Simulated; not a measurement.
# GaN2Be2, r2SCAN: a self-consistent calculation at fixed positions

Program: an electronic-structure code (development build), plane waves with its own PAW datasets. The cell is a known structure type with other elements put in, at an estimated volume. It was generated, and needn't be a real material.

## Input

Lengths are in Å, energies in eV and positions fractional. Keys for the starting density, mixing and convergence are left out.

```yaml
crystal:
  lattice:
    - [1.47761, 2.559291, 0.0]
    - [-1.47761, 2.559291, 0.0]
    - [0.0, 0.0, 5.087863]
  atoms:
    - { symbol: Ga, position: [0.0, 0.0, 0.0] }
    - { symbol: "N", position: [0.33333, 0.33334, 0.2759] }
    - { symbol: "N", position: [0.66667, 0.66666, 0.7241] }
    - { symbol: Be, position: [0.33333, 0.33334, 0.622] }
    - { symbol: Be, position: [0.66667, 0.66666, 0.378] }
kpoints:
  mp_grid: { grid: [7, 7, 4], shift: [0.0, 0.0, 0.0] }
magnetization:
  spin_polarized: false
scf:
  occupations: { method: gaussian, width: 0.0433 }
  lower_state_search: "off"
hamiltonian:
  pseudopotentials: { kind: paw }
  xc: r2scan
basis:
  ecutwfc: 500
```

## Result

- Free energy: -4747.7674 eV per cell, -949.5535 eV per atom (its zero depends on the PAW datasets)
- Energy extrapolated to zero smearing: -4747.7658 eV per cell
- Valence electrons: 27
- k-points at the start of the run: 28
- Spin: not polarised

Electrons near each atom are the smooth valence density's integral over a sphere (radii in Å: Ga 1.40, N 1.02, Be 1.31). The spheres may overlap, only waves up to 11 Å⁻¹ are summed, and the values aren't ionic charges.

| Atom | Electrons |
|---|---|
| Ga 1 | 12.50 |
| N 2 | 5.15 |
| N 3 | 5.15 |
| Be 4 | 3.61 |
| Be 5 | 3.61 |

Long-wave Fourier components of the smooth valence density, as its integral over the cell times exp(-iG·r), in electrons:

| h k l | d, Å | Re | Im |
|---|---|---|---|
| 0 0 1 | 5.088 | 7.86 | 0.00 |
| 1 1 0 | 2.559 | 4.90 | 0.00 |
| 0 1 0 | 2.559 | 4.90 | 0.00 |
| 1 0 0 | 2.559 | 4.90 | 0.00 |
| 0 0 2 | 2.544 | 2.66 | 0.00 |
| 1 1 1 | 2.286 | 12.6 | 0.00 |
| 1 1 -1 | 2.286 | 4.09 | 0.00 |
| 0 1 1 | 2.286 | 4.09 | 0.00 |
| 0 1 -1 | 2.286 | 12.6 | 0.00 |
| 1 0 1 | 2.286 | 4.09 | 0.00 |
| 1 0 -1 | 2.286 | 12.6 | 0.00 |
| 0 1 2 | 1.804 | 8.95 | 0.00 |
| 0 1 -2 | 1.804 | 7.11 | 0.00 |
| 1 0 2 | 1.804 | 8.95 | 0.00 |

This state isn't known to be the ground state.
